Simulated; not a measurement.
# O6Bi2Ag2, r2SCAN with spin-orbit coupling: a self-consistent calculation at fixed positions

Program: an electronic-structure code (development build), plane waves with its own PAW datasets. The cell is strained, with displaced atoms. It was generated, and needn't be a real material.

## Input

Lengths are in Å, energies in eV and positions fractional. Keys for the starting density, mixing and convergence are left out.

```yaml
crystal:
  lattice:
    - [5.708086, 0.009315, 0.001558]
    - [-2.845976, 4.926854, 0.000974]
    - [-0.003894, -3.285743, 5.430607]
  atoms:
    - { symbol: O, position: [0.50146, 0.476537, 0.805755] }
    - { symbol: O, position: [0.306474, 0.857273, 0.755179] }
    - { symbol: O, position: [0.932989, 0.268629, 0.794098] }
    - { symbol: O, position: [0.480676, 0.561405, 0.198092] }
    - { symbol: O, position: [0.726958, 0.196183, 0.228938] }
    - { symbol: O, position: [0.030428, 0.746453, 0.202516] }
    - { symbol: Bi, position: [0.340165, 0.686029, 0.019809] }
    - { symbol: Bi, position: [0.643276, 0.305468, 0.014646] }
    - { symbol: Ag, position: [0.098739, 0.244631, 0.409507] }
    - { symbol: Ag, position: [0.823739, 0.757128, 0.621626] }
kpoints:
  mp_grid: { grid: [4, 4, 4], shift: [0.0, 0.0, 0.5] }
magnetization:
  noncollinear: true
  spin_orbit: true
scf:
  occupations: { method: gaussian, width: 0.0362 }
hamiltonian:
  pseudopotentials: { kind: paw_fr }
  xc: r2scan
basis:
  ecutwfc: 500
```

## Result

- Free energy: -43346.1245 eV per cell, -4334.6124 eV per atom (its zero depends on the PAW datasets)
- Energy extrapolated to zero smearing: -43346.1233 eV per cell
- Valence electrons: 104
- k-points at the start of the run: 32
- Spin: spinor wavefunctions, with every site's spin moment under 0.01 μB

Electrons near each atom are the smooth valence density's integral over a sphere (radii in Å: O 0.95, Bi 1.40, Ag 1.40). The spheres may overlap, only waves up to 11 Å⁻¹ are summed, and the values aren't ionic charges.

| Atom | Electrons |
|---|---|
| O 1 | 5.70 |
| O 2 | 5.57 |
| O 3 | 5.64 |
| O 4 | 5.80 |
| O 5 | 5.75 |
| O 6 | 5.63 |
| Bi 7 | 13.28 |
| Bi 8 | 13.39 |
| Ag 9 | 17.82 |
| Ag 10 | 17.79 |

Long-wave Fourier components of the smooth valence density, as the integral over the cell of the density times exp(-iG·r), in electrons:

| h k l | d, Å | Re | Im |
|---|---|---|---|
| 0 0 1 | 5.432 | 5.16 | 0.15 |
| 1 0 0 | 4.735 | 4.11 | 5.15 |
| 1 -1 0 | 4.722 | 7.96 | 6.32 |
| 0 1 -1 | 4.719 | 3.12 | -0.27 |
| 1 0 -1 | 4.227 | -19.7 | -0.22 |
| 1 -1 1 | 4.220 | -19.9 | -0.73 |
| 0 1 0 | 4.220 | -12.1 | 0.24 |
| 1 0 1 | 3.146 | -30.1 | -3.85 |
| 1 -1 -1 | 3.141 | -29.5 | -9.04 |
| 0 1 -2 | 3.140 | -32.9 | -5.61 |
| 2 -1 0 | 2.854 | 22.7 | 9.07 |
| 1 1 -1 | 2.853 | 28.9 | 11.8 |
| 1 -2 1 | 2.845 | 25.6 | -1.37 |
| 1 0 -2 | 2.721 | -17.8 | -8.04 |

This state isn't known to be the ground state.
